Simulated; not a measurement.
# SmBi, r2SCAN: a self-consistent calculation at fixed positions

Program: an electronic-structure code (development build), plane waves with its own PAW datasets. The cell is strained, with displaced atoms. It was generated, and needn't be a real material.

## Input

Lengths are in Å, energies in eV and positions fractional. Keys for the starting density, mixing and convergence are left out.

```yaml
crystal:
  lattice:
    - [0.038613, 3.155129, 3.258005]
    - [3.24912, 0.018525, 3.278093]
    - [3.203138, 3.129234, 0.064507]
  atoms:
    - { symbol: Sm, position: [0.003656, 0.972589, 0.011283] }
    - { symbol: Bi, position: [0.506466, 0.486929, 0.442706] }
kpoints:
  mp_grid: { grid: [5, 5, 5], shift: [0.5, 0.5, 0.5] }
magnetization:
  spin_polarized: false
scf:
  occupations: { method: fermi_dirac }
  lower_state_search: standard
hamiltonian:
  pseudopotentials: { kind: paw }
  xc: r2scan
basis:
  ecutwfc: 500
```

## Result

- Free energy: -20666.0951 eV per cell, -10333.0475 eV per atom (its zero depends on the PAW datasets)
- Energy extrapolated to zero smearing: -20666.0105 eV per cell
- Valence electrons: 31
- k-points at the start of the run: 63
- Spin: not polarised

Electrons near each atom are the smooth valence density's integral over a sphere (radii in Å: Sm 1.40, Bi 1.40). The spheres may overlap, only waves up to 11 Å⁻¹ are summed, and the values aren't ionic charges.

| Atom | Electrons |
|---|---|
| Sm 1 | 13.67 |
| Bi 2 | 13.11 |

Long-wave Fourier components of the smooth valence density, as the integral over the cell of the density times exp(-iG·r), in electrons:

| h k l | d, Å | Re | Im |
|---|---|---|---|
| 1 1 1 | 3.730 | 1.33 | -3.02 |
| 0 1 0 | 3.702 | 0.45 | 0.97 |
| 1 0 0 | 3.673 | 0.58 | 0.15 |
| 0 0 1 | 3.633 | 1.17 | -4.11 |
| 1 1 0 | 3.235 | 17.7 | 1.73 |
| 0 1 1 | 3.206 | 16.8 | 4.57 |
| 1 0 1 | 3.133 | 16.8 | 1.78 |
| 1 2 1 | 2.308 | 11.1 | 4.16 |
| 2 1 1 | 2.266 | 11.2 | 2.23 |
| 1 0 -1 | 2.248 | 11.1 | -1.77 |
| 1 -1 0 | 2.244 | 11.3 | -1.84 |
| 1 1 2 | 2.238 | 9.93 | 3.65 |
| 0 1 -1 | 2.235 | 11.0 | 0.04 |
| 2 2 1 | 1.965 | 1.15 | -0.68 |

This state isn't known to be the ground state. Spin polarisation was switched off, and a magnetic state may lie much lower.
